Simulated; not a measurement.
# YFeO2, a composed functional: a self-consistent calculation at fixed positions

Program: an electronic-structure code (development build), plane waves with its own PAW datasets. The cell is a known structure type with other elements put in, then strained and with its atoms displaced. It was generated, and needn't be a real material.

## Input

Lengths are in Å, energies in eV and positions fractional. Keys for the starting density, mixing and convergence are left out.

```yaml
crystal:
  lattice:
    - [3.945308, 0.018604, 0.023741]
    - [0.018604, 3.968811, -0.004363]
    - [0.02067, -0.003799, 3.454216]
  atoms:
    - { symbol: "Y", position: [0.486973, 0.504188, 0.545211], spin: 0.0 }
    - { symbol: Fe, position: [0.968818, 0.037311, 0.990333], spin: 4.0 }
    - { symbol: O, position: [0.47482, 0.052358, 0.944506], spin: 0.0 }
    - { symbol: O, position: [0.98405, 0.48318, 0.991109], spin: 0.0 }
kpoints:
  mp_grid: { grid: [3, 3, 3], shift: [0, 0, 0] }
magnetization:
  spin_polarized: true
scf:
  occupations: { method: fermi_dirac }
hamiltonian:
  pseudopotentials: { kind: paw }
  xc:
    exchange: hjs_pbesol
    correlation: pbesol
    exx: { coeff: 0.297, omega: 0.259 }
basis:
  ecutwfc: 420
```

## Result

The hybrid ran on the mesh above. Its free energy and density were then corrected to a 5×5×5 mesh, by adding the change that a PBEsol run showed between the two meshes.

- Free energy: -9402.8099 eV per cell, -2350.7025 eV per atom (its zero depends on the PAW datasets)
- Valence electrons: 39
- k-points at the start of the run: 14
- Spin: collinear
- Total spin moment of the cell: about 3.3 μB

Electrons near each atom are the smooth valence density's integral over a sphere (radii in Å: Y 1.40, Fe 1.40, O 0.95). The spheres may overlap, only waves up to 11 Å⁻¹ are summed, and the values aren't ionic charges. The spin moments are the program's own, from other spheres that don't overlap.

| Atom | Electrons | Spin moment, μB |
|---|---|---|
| Y 1 | 8.70 | -0.05 |
| Fe 2 | 16.22 | 2.95 |
| O 3 | 5.75 | 0.03 |
| O 4 | 5.77 | 0.08 |

Long-wave Fourier components of the smooth valence density, as its integral over the cell times exp(-iG·r), in electrons:

| h k l | d, Å | Re | Im |
|---|---|---|---|
| 0 1 0 | 3.969 | 5.71 | -5.09 |
| 1 0 0 | 3.945 | 6.07 | 1.69 |
| 0 0 1 | 3.454 | 15.8 | 4.41 |
| 1 1 0 | 2.811 | 7.34 | -0.27 |
| 1 -1 0 | 2.785 | 6.47 | 3.03 |
| 1 0 1 | 2.614 | 14.8 | 0.35 |
| 0 1 -1 | 2.608 | 13.3 | -4.67 |
| 0 1 1 | 2.603 | 14.4 | -3.76 |
| 1 0 -1 | 2.583 | 14.3 | 3.91 |
| 1 1 1 | 2.188 | -0.80 | -0.55 |
| 1 -1 1 | 2.179 | -0.97 | 2.17 |
| 1 1 -1 | 2.173 | -0.36 | -0.83 |
| 1 -1 -1 | 2.157 | -1.32 | 1.74 |
| 0 2 0 | 1.984 | 15.7 | -5.19 |

This state isn't known to be the ground state.
